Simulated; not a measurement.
# Nb2Cr2O8, PBE +U: a self-consistent calculation at fixed positions

Program: an electronic-structure code (development build), plane waves with its own PAW datasets. The cell is a known structure type with other elements put in, at an estimated volume. It was generated, and needn't be a real material.

## Input

Lengths are in Å, energies in eV and positions fractional. Keys for the starting density, mixing and convergence are left out.

```yaml
crystal:
  lattice:
    - [-3.41596885, 3.41596885, 2.9899027]
    - [3.41596885, -3.41596885, 2.9899027]
    - [3.41596885, 3.41596885, -2.9899027]
  atoms:
    - { symbol: Nb, position: [0.0, 0.0, 0.0] }
    - { symbol: Nb, position: [0.75, 0.25, 0.5] }
    - { symbol: Cr, position: [0.5, 0.5, 0.0] }
    - { symbol: Cr, position: [0.25, 0.75, 0.5] }
    - { symbol: O, position: [0.514, 0.332, 0.182] }
    - { symbol: O, position: [0.082, 0.4, 0.318] }
    - { symbol: O, position: [0.15, 0.332, 0.818] }
    - { symbol: O, position: [0.082, 0.764, 0.682] }
    - { symbol: O, position: [0.236, 0.918, 0.318] }
    - { symbol: O, position: [0.668, 0.486, 0.818] }
    - { symbol: O, position: [0.6, 0.918, 0.682] }
    - { symbol: O, position: [0.668, 0.85, 0.182] }
kpoints:
  mp_grid: { grid: [4, 4, 4], shift: [0.0, 0.0, 0.0] }
magnetization:
  spin_polarized: true
scf:
  occupations: { method: fermi_dirac }
hamiltonian:
  pseudopotentials: { kind: paw }
  xc: pbe
  hubbard:
    projectors: all-electron-ortho-atomic
    sites: [{ species: Cr, l: d, u_eff: 4.72 }]
basis:
  ecutwfc: 420
```

## Result

- Free energy: -20389.7891 eV per cell, -1699.1491 eV per atom (its zero depends on the PAW datasets)
- Energy extrapolated to zero smearing: -20389.7525 eV per cell
- Valence electrons: 102
- k-points at the start of the run: 13
- Spin: collinear
- Total spin moment of the cell: about 2.0 μB

Electrons near each atom are the smooth valence density's integral over a sphere (radii in Å: Nb 1.40, Cr 1.40, O 0.95). The spheres may overlap, only waves up to 11 Å⁻¹ are summed, and the values aren't ionic charges. The spin moments are the program's own, from other spheres that don't overlap.

| Atom | Electrons | Spin moment, μB |
|---|---|---|
| Nb 1 | 11.03 | -0.41 |
| Nb 2 | 11.03 | -0.41 |
| Cr 3 | 17.83 | 1.18 |
| Cr 4 | 17.83 | 1.18 |
| O 5 | 5.86 | 0.01 |
| O 6 | 5.86 | 0.01 |
| O 7 | 5.86 | 0.01 |
| O 8 | 5.86 | 0.01 |
| O 9 | 5.86 | 0.01 |
| O 10 | 5.86 | 0.01 |
| O 11 | 5.86 | 0.01 |
| O 12 | 5.86 | 0.01 |

Long-wave Fourier components of the smooth valence density, as the integral over the cell of the density times exp(-iG·r), in electrons:

| h k l | d, Å | Re | Im |
|---|---|---|---|
| 0 1 0 | 4.500 | -4.05 | 4.05 |
| 0 1 -1 | 4.500 | -4.05 | -4.05 |
| 1 0 0 | 4.500 | -4.05 | -4.05 |
| 1 0 -1 | 4.500 | -4.05 | 4.05 |
| 1 -1 -1 | 3.416 | 41.3 | 0.00 |
| 1 -1 1 | 3.416 | 41.3 | 0.00 |
| 0 1 1 | 2.721 | -9.58 | -9.58 |
| 0 1 -2 | 2.721 | -9.58 | 9.58 |
| 1 0 1 | 2.721 | -9.58 | 9.58 |
| 1 0 -2 | 2.721 | -9.58 | -9.58 |
| 1 -2 0 | 2.721 | -9.58 | 9.58 |
| 1 -2 1 | 2.721 | -9.58 | -9.58 |
| 2 -1 0 | 2.721 | -9.58 | 9.58 |
| 2 -1 -1 | 2.721 | -9.58 | -9.58 |

This state isn't known to be the ground state.
